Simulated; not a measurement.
# Sn8, r2SCAN: a self-consistent calculation at fixed positions

Program: an electronic-structure code (development build), plane waves with its own PAW datasets. The cell is a slab in vacuum. It was generated, and needn't be a real material.

## Input

Lengths are in Å, energies in eV and positions fractional. Keys for the starting density, mixing and convergence are left out.

```yaml
crystal:
  lattice:
    - [4.596306, 0.0, 0.0]
    - [-2.417084, -3.976285, 0.0]
    - [0.0, 0.0, 29.56904114]
  atoms:
    - { symbol: Sn, position: [0.881822, 0.126024, 0.28746282] }
    - { symbol: Sn, position: [0.595081, 0.469033, 0.41712603] }
    - { symbol: Sn, position: [0.276363, 0.810229, 0.5531078] }
    - { symbol: Sn, position: [0.968509, 0.142331, 0.68095675] }
    - { symbol: Sn, position: [0.51425, 0.48275, 0.3155393] }
    - { symbol: Sn, position: [0.230536, 0.820169, 0.45577548] }
    - { symbol: Sn, position: [0.951688, 0.168809, 0.58418612] }
    - { symbol: Sn, position: [0.621027, 0.451828, 0.71253718] }
kpoints:
  mp_grid: { grid: [5, 5, 1], shift: [0.0, 0.0, 0.0] }
magnetization:
  spin_polarized: false
scf:
  occupations: { method: methfessel_paxton, width: 0.0119 }
  lower_state_search: "off"
hamiltonian:
  pseudopotentials: { kind: paw }
  xc: r2scan
efield:
  axis: 3
  dipole_correction: true
  amplitude: 0.23
basis:
  ecutwfc: 500
```

## Result

- Free energy: -48306.5608 eV per cell, -6038.3201 eV per atom (its zero depends on the PAW datasets)
- Energy extrapolated to zero smearing: -48306.5608 eV per cell
- Valence electrons: 112
- k-points at the start of the run: 13
- Spin: not polarised

Electrons near each atom are the smooth valence density's integral over a sphere (radii in Å: Sn 1.40). The spheres may overlap, only waves up to 11 Å⁻¹ are summed, and the values aren't ionic charges.

| Atom | Electrons |
|---|---|
| Sn 1 | 12.29 |
| Sn 2 | 12.22 |
| Sn 3 | 12.30 |
| Sn 4 | 12.30 |
| Sn 5 | 12.30 |
| Sn 6 | 12.25 |
| Sn 7 | 12.30 |
| Sn 8 | 12.23 |

Long-wave Fourier components of the smooth valence density, as its integral over the cell times exp(-iG·r), in electrons:

| h k l | d, Å | Re | Im |
|---|---|---|---|
| 0 0 1 | 29.569 | -68.4 | 0.67 |
| 0 0 2 | 14.784 | -6.51 | -1.75 |
| 0 0 3 | 9.856 | 26.3 | 2.18 |
| 0 0 4 | 7.392 | 7.59 | -0.81 |
| 0 0 5 | 5.914 | -22.5 | -1.47 |
| 0 0 6 | 4.928 | -13.2 | 2.70 |
| 0 0 7 | 4.224 | 53.0 | -2.36 |
| 1 -1 0 | 4.031 | 10.5 | 3.44 |
| 1 -1 1 | 3.994 | 1.55 | -2.14 |
| 1 -1 -1 | 3.994 | 3.30 | 5.34 |
| 0 1 0 | 3.976 | -3.11 | -11.3 |
| 0 1 1 | 3.941 | 3.50 | 3.82 |
| 0 1 -1 | 3.941 | -6.26 | -8.21 |
| 1 0 0 | 3.928 | 0.82 | 5.30 |

This state isn't known to be the ground state.
